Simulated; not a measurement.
# Al2B2Br2, PBE: a self-consistent calculation at fixed positions

Program: an electronic-structure code (development build), plane waves with its own PAW datasets. The cell is a known structure type with other elements put in, at an estimated volume. It was generated, and needn't be a real material.

## Input

Lengths are in Å, energies in eV and positions fractional. Keys for the starting density, mixing and convergence are left out.

```yaml
crystal:
  lattice:
    - [3.71114, 0.0, 0.0]
    - [0.0, 3.700889, 0.0]
    - [0.0, 0.0, 7.863107]
  atoms:
    - { symbol: Al, position: [0.0, 0.5, 0.07] }
    - { symbol: Al, position: [0.5, 0.0, 0.93] }
    - { symbol: B, position: [0.0, 0.0, 0.94] }
    - { symbol: B, position: [0.5, 0.5, 0.06] }
    - { symbol: Br, position: [0.0, 0.0, 0.3] }
    - { symbol: Br, position: [0.5, 0.5, 0.7] }
kpoints:
  mp_grid: { grid: [5, 5, 3], shift: [0.5, 0.0, 0.5] }
magnetization:
  spin_polarized: false
scf:
  occupations: { method: fermi_dirac }
  lower_state_search: "off"
hamiltonian:
  pseudopotentials: { kind: paw }
  xc: pbe
basis:
  ecutwfc: 420
```

## Result

- Free energy: -6948.0220 eV per cell, -1158.0037 eV per atom (its zero depends on the PAW datasets)
- Energy extrapolated to zero smearing: -6947.9700 eV per cell
- Valence electrons: 26
- k-points at the start of the run: 18
- Spin: not polarised

Electrons near each atom are the smooth valence density's integral over a sphere (radii in Å: Al 1.40, B 1.15, Br 1.40). The spheres may overlap, only waves up to 11 Å⁻¹ are summed, and the values aren't ionic charges.

| Atom | Electrons |
|---|---|
| Al 1 | 3.21 |
| Al 2 | 3.21 |
| B 3 | 3.07 |
| B 4 | 3.07 |
| Br 5 | 6.06 |
| Br 6 | 6.06 |

Long-wave Fourier components of the smooth valence density, as its integral over the cell times exp(-iG·r), in electrons:

| h k l | d, Å | Re | Im |
|---|---|---|---|
| 0 0 1 | 7.863 | 5.46 | 0.00 |
| 0 0 2 | 3.932 | -2.31 | 0.00 |
| 1 0 1 | 3.356 | 0.00 | -5.80 |
| 1 0 -1 | 3.356 | 0.00 | 5.80 |
| 0 1 1 | 3.349 | 0.00 | -4.67 |
| 0 1 -1 | 3.349 | 0.00 | 4.67 |
| 1 0 2 | 2.699 | 0.00 | 3.79 |
| 1 0 -2 | 2.699 | 0.00 | -3.79 |
| 0 1 2 | 2.695 | 0.00 | 4.83 |
| 0 1 -2 | 2.695 | 0.00 | -4.83 |
| 0 0 3 | 2.621 | 4.83 | 0.00 |
| 1 1 0 | 2.620 | 5.97 | 0.00 |
| 1 -1 0 | 2.620 | 5.97 | 0.00 |
| 1 1 1 | 2.486 | 0.48 | 0.00 |

This state isn't known to be the ground state.
